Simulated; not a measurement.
# Re2N2I2, Hartree-Fock: a self-consistent calculation at fixed positions

Program: an electronic-structure code (development build), plane waves with its own PAW datasets. The cell is a known structure type with other elements put in, at an estimated volume. It was generated, and needn't be a real material.

## Input

Lengths are in Å, energies in eV and positions fractional. Keys for the starting density, mixing and convergence are left out.

```yaml
crystal:
  lattice:
    - [3.832276, 0.0, 0.0]
    - [0.0, 3.832276, 0.0]
    - [0.0, 0.0, 8.439514]
  atoms:
    - { symbol: Re, position: [0.0, 0.5, 0.135] }
    - { symbol: Re, position: [0.5, 0.0, 0.865] }
    - { symbol: "N", position: [0.0, 0.0, 0.0] }
    - { symbol: "N", position: [0.5, 0.5, 0.0] }
    - { symbol: I, position: [0.0, 0.5, 0.66] }
    - { symbol: I, position: [0.5, 0.0, 0.34] }
kpoints:
  mp_grid: { grid: [3, 3, 2], shift: [0, 0, 0] }
magnetization:
  spin_polarized: false
scf:
  occupations: { method: gaussian, width: 0.051 }
hamiltonian:
  pseudopotentials: { kind: paw }
  xc: hf
basis:
  ecutwfc: 420
```

## Result

The hybrid ran on the mesh above. Its free energy and density were then corrected to a 5×5×2 mesh, by adding the change that a PBE run showed between the two meshes.

- Free energy: -37122.9213 eV per cell, -6187.1536 eV per atom (its zero depends on the PAW datasets)
- Valence electrons: 74
- k-points at the start of the run: 6
- Spin: not polarised

Electrons near each atom are the smooth valence density's integral over a sphere (radii in Å: Re 1.40, N 1.02, I 1.40). The spheres may overlap, only waves up to 11 Å⁻¹ are summed, and the values aren't ionic charges.

| Atom | Electrons |
|---|---|
| Re 1 | 13.09 |
| Re 2 | 13.09 |
| N 3 | 4.87 |
| N 4 | 4.87 |
| I 5 | 15.09 |
| I 6 | 15.09 |

Long-wave Fourier components of the smooth valence density, as its integral over the cell times exp(-iG·r), in electrons:

| h k l | d, Å | Re | Im |
|---|---|---|---|
| 0 0 1 | 8.440 | 10.9 | 0.00 |
| 0 0 2 | 4.220 | -4.76 | 0.00 |
| 0 1 1 | 3.489 | 0.00 | -5.38 |
| 0 1 -1 | 3.489 | 0.00 | 5.38 |
| 1 0 1 | 3.489 | 0.00 | 5.38 |
| 1 0 -1 | 3.489 | 0.00 | -5.38 |
| 0 1 2 | 2.837 | 0.00 | 32.3 |
| 0 1 -2 | 2.837 | 0.00 | -32.3 |
| 1 0 2 | 2.837 | 0.00 | -32.3 |
| 1 0 -2 | 2.837 | 0.00 | 32.3 |
| 0 0 3 | 2.813 | 13.3 | 0.00 |
| 1 1 0 | 2.710 | -26.6 | 0.00 |
| 1 -1 0 | 2.710 | -26.6 | 0.00 |
| 1 1 1 | 2.580 | 6.33 | 0.00 |

This state isn't known to be the ground state.
